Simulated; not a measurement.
# LaAs, RPBE +U with spin-orbit coupling: a self-consistent calculation at fixed positions

Program: an electronic-structure code (development build), plane waves with its own PAW datasets. The cell is a crystal's, with a point defect. It was generated, and needn't be a real material.

## Input

Lengths are in Å, energies in eV and positions fractional. Keys for the starting density, mixing and convergence are left out.

```yaml
crystal:
  lattice:
    - [-0.004132, 2.951422, 2.950462]
    - [2.949679, -0.006758, 2.953088]
    - [2.953832, 2.958201, -0.010911]
  atoms:
    - { symbol: La, position: [0.02258, 0.006084, 0.999692] }
    - { symbol: As, position: [0.504976, 0.452135, 0.522881] }
kpoints:
  mp_grid: { grid: [5, 5, 5], shift: [0.0, 0.5, 0.0] }
magnetization:
  noncollinear: true
  spin_orbit: true
scf:
  occupations: { method: fermi_dirac }
hamiltonian:
  pseudopotentials: { kind: paw_fr }
  xc: rpbe
  hubbard:
    projectors: all-electron-ortho-atomic
    sites: [{ species: La, l: f, u: 2.05, j: 0.56 }]
    double_counting: amf
basis:
  ecutwfc: 420
```

## Result

- Free energy: -11129.8275 eV per cell, -5564.9138 eV per atom (its zero depends on the PAW datasets)
- Energy extrapolated to zero smearing: -11129.8256 eV per cell
- Valence electrons: 26
- k-points at the start of the run: 63
- Spin: spinor wavefunctions, with every site's spin moment under 0.01 μB

Electrons near each atom are the smooth valence density's integral over a sphere (radii in Å: La 1.40, As 1.40). The spheres may overlap, only waves up to 11 Å⁻¹ are summed, and the values aren't ionic charges.

| Atom | Electrons |
|---|---|
| La 1 | 8.31 |
| As 2 | 14.34 |

Eigenvalues of the Hubbard occupation matrices (spin and orbital together):

- La 1 4f: 0.00 0.00 0.01 0.01 0.01 0.01 0.01 0.01 0.02 0.02 0.02 0.02 0.03 0.03

Long-wave Fourier components of the smooth valence density, as its integral over the cell times exp(-iG·r), in electrons:

| h k l | d, Å | Re | Im |
|---|---|---|---|
| 0 0 1 | 3.422 | -5.97 | 1.60 |
| 0 1 0 | 3.416 | -5.59 | -3.47 |
| 1 0 0 | 3.412 | -6.12 | -0.35 |
| 1 1 1 | 3.405 | -6.08 | -2.26 |
| 1 0 1 | 2.958 | 13.8 | -2.30 |
| 1 1 0 | 2.957 | 13.5 | 2.02 |
| 0 1 1 | 2.954 | 13.8 | 1.45 |
| 0 1 -1 | 2.096 | 8.41 | 3.13 |
| 1 0 -1 | 2.093 | 9.04 | 0.59 |
| 1 -1 0 | 2.090 | 8.70 | -2.59 |
| 1 1 2 | 2.090 | 9.07 | -0.43 |
| 1 2 1 | 2.087 | 8.38 | 2.70 |
| 2 1 1 | 2.087 | 8.96 | 0.17 |
| 1 1 -1 | 1.787 | -4.87 | -2.68 |

This state isn't known to be the ground state.
